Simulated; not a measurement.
# Rb2I6Ir2, PBE: a self-consistent calculation at fixed positions

Program: an electronic-structure code (development build), plane waves with its own PAW datasets. The cell is a known structure type with other elements put in, then strained and with its atoms displaced. It was generated, and needn't be a real material.

## Input

Lengths are in Å, energies in eV and positions fractional. Keys for the starting density, mixing and convergence are left out.

```yaml
crystal:
  lattice:
    - [4.101055, 6.965614, -0.095321]
    - [-3.965585, 6.8874, -0.105131]
    - [0.008179, -0.096499, 6.825083]
  atoms:
    - { symbol: Rb, position: [0.327312, 0.325855, 0.185134] }
    - { symbol: Rb, position: [0.725874, 0.636274, 0.80366] }
    - { symbol: I, position: [0.157782, 0.623903, 0.727514] }
    - { symbol: I, position: [0.2863, 0.89626, 0.246814] }
    - { symbol: I, position: [0.156235, 0.218199, 0.80484] }
    - { symbol: I, position: [0.825555, 0.381613, 0.256097] }
    - { symbol: I, position: [0.641537, 0.213623, 0.718211] }
    - { symbol: I, position: [0.817328, 0.834755, 0.282923] }
    - { symbol: Ir, position: [0.996029, 0.002557, 0.986567] }
    - { symbol: Ir, position: [0.050729, 0.931443, 0.497476] }
kpoints:
  mp_grid: { grid: [3, 3, 3], shift: [0.0, 0.0, 0.0] }
magnetization:
  spin_polarized: false
scf:
  occupations: { method: fermi_dirac }
  lower_state_search: "off"
hamiltonian:
  pseudopotentials: { kind: paw }
  xc: pbe
basis:
  ecutwfc: 420
```

## Result

- Free energy: -75483.7425 eV per cell, -7548.3743 eV per atom (its zero depends on the PAW datasets)
- Energy extrapolated to zero smearing: -75483.6005 eV per cell
- Valence electrons: 154
- k-points at the start of the run: 14
- Spin: not polarised

Electrons near each atom are the smooth valence density's integral over a sphere (radii in Å: Rb 1.40, I 1.40, Ir 1.40). The spheres may overlap, only waves up to 11 Å⁻¹ are summed, and the values aren't ionic charges.

| Atom | Electrons |
|---|---|
| Rb 1 | 7.46 |
| Rb 2 | 7.45 |
| I 3 | 15.07 |
| I 4 | 15.17 |
| I 5 | 15.08 |
| I 6 | 15.04 |
| I 7 | 15.03 |
| I 8 | 15.05 |
| Ir 9 | 15.51 |
| Ir 10 | 15.74 |

Long-wave Fourier components of the smooth valence density, as its integral over the cell times exp(-iG·r), in electrons:

| h k l | d, Å | Re | Im |
|---|---|---|---|
| 1 0 0 | 7.029 | 42.2 | -4.47 |
| 1 1 0 | 6.923 | 24.5 | 2.29 |
| 0 1 0 | 6.911 | 24.9 | -2.08 |
| 0 0 1 | 6.823 | 1.95 | 0.26 |
| 1 1 -1 | 4.931 | 13.6 | -11.0 |
| 1 0 -1 | 4.926 | -10.6 | -3.32 |
| 0 1 -1 | 4.896 | -17.6 | 0.08 |
| 1 0 1 | 4.867 | 12.4 | -2.97 |
| 0 1 1 | 4.815 | 16.5 | -23.4 |
| 1 1 1 | 4.792 | -26.3 | -9.52 |
| 2 1 0 | 4.040 | 9.37 | -5.10 |
| 1 -1 0 | 4.033 | 10.8 | -20.2 |
| 1 2 0 | 3.973 | 12.3 | 1.69 |
| 2 0 0 | 3.515 | -22.9 | -13.0 |

This state isn't known to be the ground state.
